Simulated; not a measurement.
# CsF4, PBE: a self-consistent calculation at fixed positions

Program: an electronic-structure code (development build), plane waves with its own PAW datasets. The system is an isolated atom, molecule or cluster in a periodic box.

## Input

Lengths are in Å, energies in eV and positions fractional. Keys for the starting density, mixing and convergence are left out.

```yaml
crystal:
  lattice:
    - [13.424428, 0.0, 0.0]
    - [0.0, 13.023387, 0.0]
    - [0.0, 0.0, 13.551846]
  atoms:
    - { symbol: Cs, position: [0.517711375, 0.489865254, 0.5018251] }
    - { symbol: F, position: [0.465396402, 0.345002991, 0.668450537] }
    - { symbol: F, position: [0.665303623, 0.654997009, 0.580397519] }
    - { symbol: F, position: [0.334696377, 0.60796587, 0.424562487] }
    - { symbol: F, position: [0.618761453, 0.371800088, 0.331549463] }
kpoints:
  mp_grid: { grid: [1, 1, 1], shift: [0.0, 0.0, 0.0] }
magnetization:
  spin_polarized: false
scf:
  occupations: { method: fermi_dirac }
  lower_state_search: "off"
hamiltonian:
  pseudopotentials: { kind: paw }
  xc: pbe
total_charge: 1
basis:
  ecutwfc: 420
```

## Result

- Free energy: -8884.1476 eV per cell, -1776.8295 eV per atom (its zero depends on the PAW datasets)
- Energy extrapolated to zero smearing: -8883.6186 eV per cell
- Valence electrons: 36
- k-points at the start of the run: 1
- Spin: not polarised

Electrons near each atom are the smooth valence density's integral over a sphere (radii in Å: Cs 1.40, F 0.96). The spheres may overlap, only waves up to 11 Å⁻¹ are summed, and the values aren't ionic charges.

| Atom | Electrons |
|---|---|
| Cs 1 | 6.64 |
| F 2 | 6.25 |
| F 3 | 6.24 |
| F 4 | 6.24 |
| F 5 | 6.24 |

Long-wave Fourier components of the smooth valence density, as its integral over the cell times exp(-iG·r), in electrons:

| h k l | d, Å | Re | Im |
|---|---|---|---|
| 0 0 1 | 13.552 | -26.6 | 0.28 |
| 1 0 0 | 13.424 | -26.4 | 4.04 |
| 0 1 0 | 13.023 | -25.5 | -1.14 |
| 1 0 1 | 9.537 | 18.9 | -3.88 |
| 1 0 -1 | 9.537 | 19.3 | -0.66 |
| 0 1 1 | 9.390 | 19.4 | -1.81 |
| 0 1 -1 | 9.390 | 19.6 | -4.31 |
| 1 1 0 | 9.348 | 20.0 | 2.60 |
| 1 -1 0 | 9.348 | 18.0 | -6.43 |
| 1 1 1 | 7.695 | -15.6 | -7.49 |
| 1 1 -1 | 7.695 | -13.5 | 8.06 |
| 1 -1 1 | 7.695 | -12.9 | 9.09 |
| 1 -1 -1 | 7.695 | -15.7 | -6.60 |
| 0 0 2 | 6.776 | 7.23 | -0.39 |

This state isn't known to be the ground state.
